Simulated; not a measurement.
# Mn4Nd2Si4, r2SCAN: a self-consistent calculation at fixed positions

Program: an electronic-structure code (development build), plane waves with its own PAW datasets. The cell matches entry 1538707 of the Crystallography Open Database, at 1.047 times its volume per atom.

## Input

Lengths are in Å, energies in eV and positions fractional. Keys for the starting density, mixing and convergence are left out.

```yaml
crystal:
  lattice:
    - [0.0, 4.07651082, 0.0]
    - [2.03825541, -2.03825541, 5.35175306]
    - [-4.07651082, 0.0, 10.70350611]
  atoms:
    - { symbol: Mn, position: [0.125, 0.25, 0.625] }
    - { symbol: Mn, position: [0.625, 0.25, 0.125] }
    - { symbol: Mn, position: [0.375, 0.75, 0.875] }
    - { symbol: Mn, position: [0.875, 0.75, 0.375] }
    - { symbol: Nd, position: [0.0, 0.0, 0.0] }
    - { symbol: Nd, position: [0.5, 0.0, 0.5] }
    - { symbol: Si, position: [0.189, 0.378, 0.189] }
    - { symbol: Si, position: [0.689, 0.378, 0.689] }
    - { symbol: Si, position: [0.311, 0.622, 0.311] }
    - { symbol: Si, position: [0.811, 0.622, 0.811] }
kpoints:
  mp_grid: { grid: [5, 5, 3], shift: [0.0, 0.5, 0.0] }
magnetization:
  spin_polarized: true
scf:
  occupations: { method: fermi_dirac, width: 0.04 }
hamiltonian:
  pseudopotentials: { kind: paw }
  xc: r2scan
basis:
  ecutwfc: 500
```

## Result

- Free energy: -32868.9722 eV per cell, -3286.8972 eV per atom (its zero depends on the PAW datasets)
- Energy extrapolated to zero smearing: -32868.9516 eV per cell
- Valence electrons: 104
- k-points at the start of the run: 38 (the crystal's symmetry wasn't imposed)
- Spin: collinear
- Total spin moment of the cell: about 0.0 μB

Electrons near each atom are the smooth valence density's integral over a sphere (radii in Å: Mn 1.40, Nd 1.40, Si 1.40). The spheres may overlap, only waves up to 11 Å⁻¹ are summed, and the values aren't ionic charges. The spin moments are the program's own, from other spheres that don't overlap.

| Atom | Electrons | Spin moment, μB |
|---|---|---|
| Mn 1 | 14.50 | -3.36 |
| Mn 2 | 14.50 | -3.37 |
| Mn 3 | 14.50 | 3.36 |
| Mn 4 | 14.50 | 3.37 |
| Nd 5 | 11.52 | -3.23 |
| Nd 6 | 11.52 | 3.23 |
| Si 7 | 3.62 | 0.00 |
| Si 8 | 3.62 | 0.00 |
| Si 9 | 3.62 | 0.00 |
| Si 10 | 3.62 | 0.00 |

Long-wave Fourier components of the smooth valence density, as its integral over the cell times exp(-iG·r), in electrons:

| h k l | d, Å | Re | Im |
|---|---|---|---|
| 0 1 2 | 5.352 | -31.0 | 0.00 |
| 0 1 0 | 3.810 | 11.5 | 0.00 |
| 1 0 1 | 3.810 | 11.5 | 0.00 |
| 1 -1 -1 | 3.810 | 11.5 | 0.00 |
| 0 0 2 | 3.810 | 11.5 | 0.00 |
| 1 0 -1 | 2.882 | -24.3 | 0.00 |
| 1 -1 1 | 2.882 | -24.3 | 0.00 |
| 0 1 -1 | 2.696 | 0.00 | 0.03 |
| 0 2 2 | 2.685 | 13.4 | 0.00 |
| 1 1 3 | 2.685 | 13.4 | 0.00 |
| 1 -2 -3 | 2.685 | 13.4 | 0.00 |
| 0 1 4 | 2.685 | 13.4 | 0.00 |
| 0 2 4 | 2.676 | 46.3 | 0.00 |
| 0 0 3 | 2.540 | 0.00 | 0.05 |

This state isn't known to be the ground state. An open f shell has many self-consistent states, and a run often ends in a higher one.
